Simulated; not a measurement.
# FeF6Rb2Na, PBE: a self-consistent calculation at fixed positions

Program: an electronic-structure code (development build), plane waves with its own PAW datasets. The cell is strained, with displaced atoms. It was generated, and needn't be a real material.

## Input

Lengths are in Å, energies in eV and positions fractional. Keys for the starting density, mixing and convergence are left out.

```yaml
crystal:
  lattice:
    - [-0.008678, 4.185046, 4.185727]
    - [4.247014, -0.04658, 4.223629]
    - [4.20375, 4.179685, -0.003316]
  atoms:
    - { symbol: Fe, position: [0.993197, 0.00018, 0.006156] }
    - { symbol: F, position: [0.773206, 0.228472, 0.224165] }
    - { symbol: F, position: [0.218509, 0.789344, 0.201358] }
    - { symbol: F, position: [0.22789, 0.78793, 0.750773] }
    - { symbol: F, position: [0.798479, 0.231225, 0.763666] }
    - { symbol: F, position: [0.249731, 0.213742, 0.766504] }
    - { symbol: F, position: [0.741232, 0.779642, 0.224965] }
    - { symbol: Rb, position: [0.247769, 0.2239, 0.251215] }
    - { symbol: Rb, position: [0.754632, 0.752861, 0.745162] }
    - { symbol: Na, position: [0.524788, 0.477706, 0.508816] }
kpoints:
  mp_grid: { grid: [4, 4, 4], shift: [0.5, 0.0, 0.5] }
magnetization:
  spin_polarized: false
scf:
  occupations: { method: fermi_dirac }
  lower_state_search: "off"
hamiltonian:
  pseudopotentials: { kind: paw }
  xc: pbe
basis:
  ecutwfc: 420
```

## Result

- Free energy: -17359.7966 eV per cell, -1735.9797 eV per atom (its zero depends on the PAW datasets)
- Energy extrapolated to zero smearing: -17359.6660 eV per cell
- Valence electrons: 85
- k-points at the start of the run: 32
- Spin: not polarised

Electrons near each atom are the smooth valence density's integral over a sphere (radii in Å: Fe 1.40, F 0.96, Rb 1.40, Na 1.40). The spheres may overlap, only waves up to 11 Å⁻¹ are summed, and the values aren't ionic charges.

| Atom | Electrons |
|---|---|
| Fe 1 | 16.74 |
| F 2 | 6.71 |
| F 3 | 6.74 |
| F 4 | 6.69 |
| F 5 | 6.73 |
| F 6 | 6.69 |
| F 7 | 6.69 |
| Rb 8 | 7.48 |
| Rb 9 | 7.47 |
| Na 10 | 8.42 |

Long-wave Fourier components of the smooth valence density, as its integral over the cell times exp(-iG·r), in electrons:

| h k l | d, Å | Re | Im |
|---|---|---|---|
| 0 1 0 | 4.915 | 14.6 | -1.23 |
| 1 0 0 | 4.856 | 10.9 | 1.57 |
| 0 0 1 | 4.848 | 10.9 | 0.35 |
| 1 1 1 | 4.843 | 10.4 | 0.59 |
| 0 1 1 | 4.229 | 21.7 | -0.04 |
| 1 1 0 | 4.206 | 21.4 | -3.11 |
| 1 0 1 | 4.205 | 22.2 | -0.56 |
| 1 -1 0 | 3.001 | 16.2 | -2.66 |
| 1 2 1 | 2.994 | 15.8 | 0.16 |
| 0 1 -1 | 2.988 | 16.4 | 2.65 |
| 1 0 -1 | 2.970 | 15.2 | -0.82 |
| 1 1 2 | 2.964 | 16.3 | -1.50 |
| 2 1 1 | 2.959 | 16.3 | -0.76 |
| 0 2 1 | 2.564 | 3.17 | -1.72 |

This state isn't known to be the ground state.
